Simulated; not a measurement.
# Pb2Se4Sn, r2SCANh: a self-consistent calculation at fixed positions

Program: an electronic-structure code (development build), plane waves with its own PAW datasets. The cell is a known structure type with other elements put in, at an estimated volume. It was generated, and needn't be a real material.

## Input

Lengths are in Å, energies in eV and positions fractional. Keys for the starting density, mixing and convergence are left out.

```yaml
crystal:
  lattice:
    - [0.0, 5.877698, 0.0]
    - [5.877698, 0.0, 0.0]
    - [2.938849, 2.938849, -5.879224]
  atoms:
    - { symbol: Pb, position: [0.5, 0.5, 0.0] }
    - { symbol: Pb, position: [0.25, 0.75, 0.5] }
    - { symbol: Se, position: [0.876, 0.3123, 0.7792] }
    - { symbol: Se, position: [0.6877, 0.6552, 0.2208] }
    - { symbol: Se, position: [0.3448, 0.9085, 0.7792] }
    - { symbol: Se, position: [0.0915, 0.124, 0.2208] }
    - { symbol: Sn, position: [0.75, 0.25, 0.5] }
kpoints:
  mp_grid: { grid: [2, 2, 2], shift: [0, 0, 0] }
magnetization:
  spin_polarized: false
scf:
  occupations: { method: fermi_dirac, width: 0.1405 }
hamiltonian:
  pseudopotentials: { kind: paw }
  xc: r2scanh
basis:
  ecutwfc: 500
```

## Result

The hybrid ran on the mesh above. Its free energy and density were then corrected to a 4×4×3 mesh, by adding the change that an r2SCAN run showed between the two meshes.

- Free energy: -51790.6864 eV per cell, -7398.6695 eV per atom (its zero depends on the PAW datasets)
- Valence electrons: 106
- k-points at the start of the run: 4
- Spin: not polarised

Electrons near each atom are the smooth valence density's integral over a sphere (radii in Å: Pb 1.40, Se 1.40, Sn 1.40). The spheres may overlap, only waves up to 11 Å⁻¹ are summed, and the values aren't ionic charges.

| Atom | Electrons |
|---|---|
| Pb 1 | 12.15 |
| Pb 2 | 12.02 |
| Se 3 | 15.11 |
| Se 4 | 15.11 |
| Se 5 | 15.11 |
| Se 6 | 15.11 |
| Sn 7 | 12.27 |

Long-wave Fourier components of the smooth valence density, as its integral over the cell times exp(-iG·r), in electrons:

| h k l | d, Å | Re | Im |
|---|---|---|---|
| 0 0 1 | 5.879 | -1.23 | 0.00 |
| 0 1 0 | 5.257 | -2.48 | -3.82 |
| 0 1 1 | 5.257 | -2.48 | 3.82 |
| 1 0 0 | 5.257 | -2.48 | 3.82 |
| 1 0 1 | 5.257 | -2.48 | -3.82 |
| 1 1 1 | 4.156 | -8.45 | 0.00 |
| 1 -1 0 | 4.156 | -8.45 | 0.00 |
| 1 1 0 | 3.394 | 25.9 | -44.1 |
| 1 1 2 | 3.394 | 25.9 | 44.1 |
| 1 -1 1 | 3.394 | 25.9 | -44.1 |
| 1 -1 -1 | 3.394 | 25.9 | 44.1 |
| 0 1 2 | 3.261 | -12.6 | 3.58 |
| 0 1 -1 | 3.261 | -12.6 | -3.58 |
| 1 0 2 | 3.261 | -12.6 | -3.58 |

This state isn't known to be the ground state.
